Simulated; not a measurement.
# Se4Ga2Cd, r2SCAN: a self-consistent calculation at fixed positions

Program: an electronic-structure code (development build), plane waves with its own PAW datasets. The cell matches entry 1537373 of the Crystallography Open Database, at 1.023 times its volume per atom.

## Input

Lengths are in Å, energies in eV and positions fractional. Keys for the starting density, mixing and convergence are left out.

```yaml
crystal:
  lattice:
    - [0.0, 5.786112, 0.0]
    - [5.786112, 0.0, 0.0]
    - [2.893056, 2.893056, -5.405275]
  atoms:
    - { symbol: Se, position: [0.39, 0.38, 0.74] }
    - { symbol: Se, position: [0.62, 0.13, 0.26] }
    - { symbol: Se, position: [0.87, 0.88, 0.74] }
    - { symbol: Se, position: [0.12, 0.61, 0.26] }
    - { symbol: Ga, position: [0.75, 0.25, 0.5] }
    - { symbol: Ga, position: [0.5, 0.5, 0.0] }
    - { symbol: Cd, position: [0.0, 0.0, 0.0] }
kpoints:
  mp_grid: { grid: [4, 4, 4], shift: [0.0, 0.0, 0.0] }
magnetization:
  spin_polarized: false
scf:
  occupations: { method: fermi_dirac }
  lower_state_search: "off"
hamiltonian:
  pseudopotentials: { kind: paw }
  xc: r2scan
basis:
  ecutwfc: 500
```

## Result

- Free energy: -37766.0948 eV per cell, -5395.1564 eV per atom (its zero depends on the PAW datasets)
- Energy extrapolated to zero smearing: -37766.0948 eV per cell
- Valence electrons: 110
- k-points at the start of the run: 14
- Spin: not polarised

Electrons near each atom are the smooth valence density's integral over a sphere (radii in Å: Se 1.40, Ga 1.40, Cd 1.40). The spheres may overlap, only waves up to 11 Å⁻¹ are summed, and the values aren't ionic charges.

| Atom | Electrons |
|---|---|
| Se 1 | 15.12 |
| Se 2 | 15.12 |
| Se 3 | 15.12 |
| Se 4 | 15.12 |
| Ga 5 | 12.17 |
| Ga 6 | 12.01 |
| Cd 7 | 18.89 |

Long-wave Fourier components of the smooth valence density, as its integral over the cell times exp(-iG·r), in electrons:

| h k l | d, Å | Re | Im |
|---|---|---|---|
| 0 0 1 | 5.405 | 13.8 | 0.00 |
| 0 1 0 | 5.101 | 4.79 | -12.3 |
| 0 1 1 | 5.101 | 4.79 | 12.3 |
| 1 0 0 | 5.101 | 4.79 | 12.3 |
| 1 0 1 | 5.101 | 4.79 | -12.3 |
| 1 1 1 | 4.091 | 15.7 | 0.00 |
| 1 -1 0 | 4.091 | 15.7 | 0.00 |
| 1 1 0 | 3.262 | 33.0 | 45.8 |
| 1 1 2 | 3.262 | 33.0 | -45.8 |
| 1 -1 1 | 3.262 | 33.0 | 45.8 |
| 1 -1 -1 | 3.262 | 33.0 | -45.8 |
| 0 1 2 | 3.059 | 5.64 | -8.07 |
| 0 1 -1 | 3.059 | 5.64 | 8.07 |
| 1 0 2 | 3.059 | 5.64 | 8.07 |

This state isn't known to be the ground state.
